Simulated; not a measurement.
# Sc4O8Cu4, PBE +U: a self-consistent calculation at fixed positions

Program: an electronic-structure code (development build), plane waves with its own PAW datasets. The cell matches entry 1531592 of the Crystallography Open Database, at 1.042 times its volume per atom.

## Input

Lengths are in Å, energies in eV and positions fractional. Keys for the starting density, mixing and convergence are left out.

```yaml
crystal:
  lattice:
    - [1.64047625, 2.84138698, 0.0]
    - [-1.64047625, 2.84138698, 11.52352832]
    - [3.2809525, 0.0, 11.52352832]
  atoms:
    - { symbol: Sc, position: [0.0, 0.0, 0.0] }
    - { symbol: Sc, position: [0.5, 0.5, 0.5] }
    - { symbol: Sc, position: [0.25, 0.75, 0.75] }
    - { symbol: Sc, position: [0.75, 0.25, 0.25] }
    - { symbol: O, position: [0.4553, 0.2114, 0.878] }
    - { symbol: O, position: [0.9553, 0.7114, 0.378] }
    - { symbol: O, position: [0.20525, 0.12805, 0.46135] }
    - { symbol: O, position: [0.70525, 0.62805, 0.96135] }
    - { symbol: O, position: [0.2947, 0.372, 0.0386] }
    - { symbol: O, position: [0.7947, 0.872, 0.5386] }
    - { symbol: O, position: [0.04475, 0.28865, 0.62195] }
    - { symbol: O, position: [0.54475, 0.78865, 0.12195] }
    - { symbol: Cu, position: [0.375, 0.2917, 0.9583] }
    - { symbol: Cu, position: [0.875, 0.7917, 0.4583] }
    - { symbol: Cu, position: [0.12495, 0.20835, 0.54165] }
    - { symbol: Cu, position: [0.62495, 0.70835, 0.04165] }
kpoints:
  mp_grid: { grid: [6, 3, 3], shift: [0.5, 0.5, 0.5] }
magnetization:
  spin_polarized: true
scf:
  occupations: { method: fermi_dirac }
hamiltonian:
  pseudopotentials: { kind: paw }
  xc: pbe
  hubbard:
    projectors: all-electron-ortho-atomic
    sites: [{ species: Cu, l: d, u_eff: 2.01 }]
basis:
  ecutwfc: 420
```

## Result

- Free energy: -39600.3177 eV per cell, -2475.0199 eV per atom (its zero depends on the PAW datasets)
- Energy extrapolated to zero smearing: -39600.3177 eV per cell
- Valence electrons: 168
- k-points at the start of the run: 27
- Spin: collinear, with every site's spin moment under 0.01 μB

Electrons near each atom are the smooth valence density's integral over a sphere (radii in Å: Sc 1.40, O 0.95, Cu 1.40). The spheres may overlap, only waves up to 11 Å⁻¹ are summed, and the values aren't ionic charges.

| Atom | Electrons |
|---|---|
| Sc 1 | 9.82 |
| Sc 2 | 9.82 |
| Sc 3 | 9.82 |
| Sc 4 | 9.82 |
| O 5 | 5.74 |
| O 6 | 5.74 |
| O 7 | 5.74 |
| O 8 | 5.74 |
| O 9 | 5.74 |
| O 10 | 5.74 |
| O 11 | 5.74 |
| O 12 | 5.74 |
| Cu 13 | 18.90 |
| Cu 14 | 18.90 |
| Cu 15 | 18.90 |
| Cu 16 | 18.90 |

Long-wave Fourier components of the smooth valence density, as its integral over the cell times exp(-iG·r), in electrons:

| h k l | d, Å | Re | Im |
|---|---|---|---|
| 0 2 2 | 5.762 | -14.2 | 0.00 |
| 0 4 4 | 2.881 | 59.9 | 0.00 |
| 0 1 -1 | 2.841 | -21.9 | 0.01 |
| 1 0 1 | 2.841 | -21.9 | -0.01 |
| 1 1 0 | 2.841 | -21.9 | 0.00 |
| 0 2 0 | 2.759 | -64.0 | 0.02 |
| 1 1 2 | 2.759 | -64.0 | -0.02 |
| 0 0 2 | 2.759 | 64.0 | 0.02 |
| 1 -1 0 | 2.759 | 64.0 | 0.02 |
| 1 2 1 | 2.759 | 64.0 | 0.00 |
| 1 0 -1 | 2.759 | -64.1 | 0.00 |
| 0 3 1 | 2.548 | 41.5 | -0.01 |
| 1 2 3 | 2.548 | 41.5 | 0.01 |
| 0 1 3 | 2.548 | 41.5 | 0.01 |

This state isn't known to be the ground state.
